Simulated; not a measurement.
# Be2Cs2S10Sc2, a composed functional: a self-consistent calculation at fixed positions

Program: an electronic-structure code (development build), plane waves with its own PAW datasets. The cell is a known structure type with other elements put in, at an estimated volume. It was generated, and needn't be a real material.

## Input

Lengths are in Å, energies in eV and positions fractional. Keys for the starting density, mixing and convergence are left out.

```yaml
crystal:
  lattice:
    - [3.755822, 0.0, 0.0]
    - [1.877911, -10.010466, 0.0]
    - [0.0, 0.0, -9.954523]
  atoms:
    - { symbol: Be, position: [0.61876, 0.76248, 0.75] }
    - { symbol: Be, position: [0.38124, 0.23752, 0.25] }
    - { symbol: Cs, position: [0.83967, 0.32066, 0.75] }
    - { symbol: Cs, position: [0.16033, 0.67934, 0.25] }
    - { symbol: S, position: [0.20246, 0.59508, 0.86131] }
    - { symbol: S, position: [0.79754, 0.40492, 0.36131] }
    - { symbol: S, position: [0.79754, 0.40492, 0.13869] }
    - { symbol: S, position: [0.20246, 0.59508, 0.63869] }
    - { symbol: S, position: [0.41471, 0.17058, 0.98492] }
    - { symbol: S, position: [0.58529, 0.82942, 0.48492] }
    - { symbol: S, position: [0.58529, 0.82942, 0.01508] }
    - { symbol: S, position: [0.41471, 0.17058, 0.51508] }
    - { symbol: S, position: [0.02047, 0.95906, 0.75] }
    - { symbol: S, position: [0.97953, 0.04094, 0.25] }
    - { symbol: Sc, position: [0.0, 0.0, 0.0] }
    - { symbol: Sc, position: [0.0, 0.0, 0.5] }
kpoints:
  mp_grid: { grid: [5, 2, 2], shift: [0.5, 0.0, 0.5] }
magnetization:
  spin_polarized: false
scf:
  occupations: { method: fermi_dirac, width: 0.0293 }
  lower_state_search: "off"
hamiltonian:
  pseudopotentials: { kind: paw }
  xc: { exchange: r2scan, correlation: pbe }
basis:
  ecutwfc: 500
```

## Result

- Free energy: -24908.0290 eV per cell, -1556.7518 eV per atom (its zero depends on the PAW datasets)
- Energy extrapolated to zero smearing: -24908.0031 eV per cell
- Valence electrons: 104
- k-points at the start of the run: 6
- Spin: not polarised

Electrons near each atom are the smooth valence density's integral over a sphere (radii in Å: Be 1.31, Cs 1.40, S 1.32, Sc 1.40). The spheres may overlap, only waves up to 11 Å⁻¹ are summed, and the values aren't ionic charges.

| Atom | Electrons |
|---|---|
| Be 1 | 0.97 |
| Be 2 | 0.97 |
| Cs 3 | 6.73 |
| Cs 4 | 6.73 |
| S 5 | 5.13 |
| S 6 | 5.13 |
| S 7 | 5.13 |
| S 8 | 5.13 |
| S 9 | 5.31 |
| S 10 | 5.31 |
| S 11 | 5.31 |
| S 12 | 5.31 |
| S 13 | 5.31 |
| S 14 | 5.31 |
| Sc 15 | 9.61 |
| Sc 16 | 9.61 |

Long-wave Fourier components of the smooth valence density, as its integral over the cell times exp(-iG·r), in electrons:

| h k l | d, Å | Re | Im |
|---|---|---|---|
| 0 1 0 | 10.011 | 17.2 | 0.00 |
| 0 1 1 | 7.059 | 0.27 | 0.00 |
| 0 1 -1 | 7.059 | -0.27 | 0.00 |
| 0 2 0 | 5.005 | 12.3 | 0.00 |
| 0 0 2 | 4.977 | 9.29 | 0.00 |
| 0 2 1 | 4.472 | 0.36 | 0.00 |
| 0 2 -1 | 4.472 | -0.36 | 0.00 |
| 0 1 2 | 4.457 | 22.7 | 0.00 |
| 0 1 -2 | 4.457 | 22.7 | 0.00 |
| 1 0 0 | 3.691 | 16.9 | 0.00 |
| 1 1 0 | 3.691 | 16.9 | 0.00 |
| 0 2 2 | 3.529 | 6.20 | 0.00 |
| 0 2 -2 | 3.529 | 6.20 | 0.00 |
| 1 0 1 | 3.461 | 3.59 | 0.00 |

This state isn't known to be the ground state.
